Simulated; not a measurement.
# Dy6Ge8Au2, PBE: a self-consistent calculation at fixed positions

Program: an electronic-structure code (development build), plane waves with its own PAW datasets. The cell is a known structure type with other elements put in, at an estimated volume. It was generated, and needn't be a real material.

## Input

Lengths are in Å, energies in eV and positions fractional. Keys for the starting density, mixing and convergence are left out.

```yaml
crystal:
  lattice:
    - [6.47092, 0.0, 0.0]
    - [0.0, 11.711472, 0.0]
    - [0.0, 0.0, 5.518174]
  atoms:
    - { symbol: Dy, position: [0.25, 0.0169, 0.15734] }
    - { symbol: Dy, position: [0.25, 0.4831, 0.15734] }
    - { symbol: Dy, position: [0.75, 0.9831, 0.84266] }
    - { symbol: Dy, position: [0.75, 0.5169, 0.84266] }
    - { symbol: Ge, position: [0.56174, 0.25, 0.06716] }
    - { symbol: Ge, position: [0.93826, 0.25, 0.06716] }
    - { symbol: Ge, position: [0.06174, 0.75, 0.93284] }
    - { symbol: Ge, position: [0.43826, 0.75, 0.93284] }
    - { symbol: Dy, position: [0.25, 0.25, 0.57269] }
    - { symbol: Dy, position: [0.75, 0.75, 0.42731] }
    - { symbol: Ge, position: [0.25, 0.64485, 0.66302] }
    - { symbol: Ge, position: [0.25, 0.85515, 0.66302] }
    - { symbol: Ge, position: [0.75, 0.35515, 0.33698] }
    - { symbol: Ge, position: [0.75, 0.14485, 0.33698] }
    - { symbol: Au, position: [0.25, 0.75, 0.29967] }
    - { symbol: Au, position: [0.75, 0.25, 0.70033] }
kpoints:
  mp_grid: { grid: [3, 2, 3], shift: [0.5, 0.5, 0.0] }
magnetization:
  spin_polarized: false
scf:
  occupations: { method: fermi_dirac }
  lower_state_search: "off"
hamiltonian:
  pseudopotentials: { kind: paw }
  xc: pbe
basis:
  ecutwfc: 420
```

## Result

- Free energy: -124268.1626 eV per cell, -7766.7602 eV per atom (its zero depends on the PAW datasets)
- Energy extrapolated to zero smearing: -124265.7354 eV per cell
- Valence electrons: 270
- k-points at the start of the run: 4
- Spin: not polarised

Electrons near each atom are the smooth valence density's integral over a sphere (radii in Å: Dy 1.40, Ge 1.40, Au 1.40). The spheres may overlap, only waves up to 11 Å⁻¹ are summed, and the values aren't ionic charges.

| Atom | Electrons |
|---|---|
| Dy 1 | 17.82 |
| Dy 2 | 17.82 |
| Dy 3 | 17.82 |
| Dy 4 | 17.82 |
| Ge 5 | 13.50 |
| Ge 6 | 13.50 |
| Ge 7 | 13.50 |
| Ge 8 | 13.50 |
| Dy 9 | 17.80 |
| Dy 10 | 17.80 |
| Ge 11 | 13.48 |
| Ge 12 | 13.48 |
| Ge 13 | 13.48 |
| Ge 14 | 13.48 |
| Au 15 | 18.34 |
| Au 16 | 18.34 |

Long-wave Fourier components of the smooth valence density, as its integral over the cell times exp(-iG·r), in electrons:

| h k l | d, Å | Re | Im |
|---|---|---|---|
| 0 2 0 | 5.856 | -62.5 | 0.00 |
| 1 1 0 | 5.664 | 49.3 | 0.00 |
| 1 -1 0 | 5.664 | -49.3 | 0.00 |
| 0 0 1 | 5.518 | 16.2 | 0.00 |
| 0 1 1 | 4.992 | -13.3 | 0.00 |
| 0 1 -1 | 4.992 | 13.3 | 0.00 |
| 1 0 1 | 4.199 | -19.7 | 0.00 |
| 1 0 -1 | 4.199 | 19.7 | 0.00 |
| 0 2 1 | 4.016 | 32.8 | 0.00 |
| 0 2 -1 | 4.016 | 32.8 | 0.00 |
| 1 1 1 | 3.952 | 11.5 | 0.00 |
| 1 1 -1 | 3.952 | 11.5 | 0.00 |
| 1 -1 1 | 3.952 | -11.5 | 0.00 |
| 1 -1 -1 | 3.952 | -11.5 | 0.00 |

This state isn't known to be the ground state.
